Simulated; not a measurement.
# Os2Mo5, PBE: a self-consistent calculation at fixed positions

Program: an electronic-structure code (development build), plane waves with its own PAW datasets. The cell is a crystal's, with a point defect. It was generated, and needn't be a real material.

## Input

Lengths are in Å, energies in eV and positions fractional. Keys for the starting density, mixing and convergence are left out.

```yaml
crystal:
  lattice:
    - [5.005556, 0.006688, -0.062025]
    - [0.006688, 5.001676, -0.051326]
    - [-0.062025, -0.051326, 4.979871]
  atoms:
    - { symbol: Os, position: [0.017753, 0.991652, 0.99083] }
    - { symbol: Os, position: [0.50368, 0.50121, 0.482966] }
    - { symbol: Mo, position: [0.261328, 0.987816, 0.496491] }
    - { symbol: Mo, position: [0.50252, 0.749383, 0.997711] }
    - { symbol: Mo, position: [0.748813, 0.006872, 0.515182] }
    - { symbol: Mo, position: [0.510946, 0.237772, 0.002599] }
    - { symbol: Mo, position: [0.999441, 0.503951, 0.251432] }
kpoints:
  mp_grid: { grid: [4, 4, 4], shift: [0.5, 0.0, 0.0] }
magnetization:
  spin_polarized: false
scf:
  occupations: { method: fermi_dirac, width: 0.0722 }
  lower_state_search: "off"
hamiltonian:
  pseudopotentials: { kind: paw }
  xc: pbe
basis:
  ecutwfc: 420
```

## Result

- Free energy: -47546.1373 eV per cell, -6792.3053 eV per atom (its zero depends on the PAW datasets)
- Energy extrapolated to zero smearing: -47546.0721 eV per cell
- Valence electrons: 102
- k-points at the start of the run: 32
- Spin: not polarised

Electrons near each atom are the smooth valence density's integral over a sphere (radii in Å: Os 1.40, Mo 1.40). The spheres may overlap, only waves up to 11 Å⁻¹ are summed, and the values aren't ionic charges.

| Atom | Electrons |
|---|---|
| Os 1 | 14.85 |
| Os 2 | 14.88 |
| Mo 3 | 12.85 |
| Mo 4 | 12.84 |
| Mo 5 | 12.82 |
| Mo 6 | 12.83 |
| Mo 7 | 12.43 |

Long-wave Fourier components of the smooth valence density, as its integral over the cell times exp(-iG·r), in electrons:

| h k l | d, Å | Re | Im |
|---|---|---|---|
| 1 0 0 | 5.004 | -12.0 | -0.14 |
| 0 1 0 | 5.001 | 11.8 | 1.45 |
| 0 0 1 | 4.978 | 0.01 | -10.8 |
| 1 0 -1 | 3.574 | 4.56 | 6.50 |
| 0 1 -1 | 3.565 | 3.85 | -11.1 |
| 1 1 0 | 3.541 | 12.2 | -0.76 |
| 1 -1 0 | 3.533 | 8.96 | -1.95 |
| 0 1 1 | 3.492 | 3.76 | 11.3 |
| 1 0 1 | 3.486 | 2.67 | -7.62 |
| 1 1 -1 | 2.930 | 0.12 | -7.14 |
| 1 -1 -1 | 2.885 | 1.76 | -8.02 |
| 1 -1 1 | 2.877 | -0.73 | 5.52 |
| 1 1 1 | 2.843 | -0.83 | 6.46 |
| 2 0 0 | 2.502 | 20.6 | -2.19 |

This state isn't known to be the ground state.
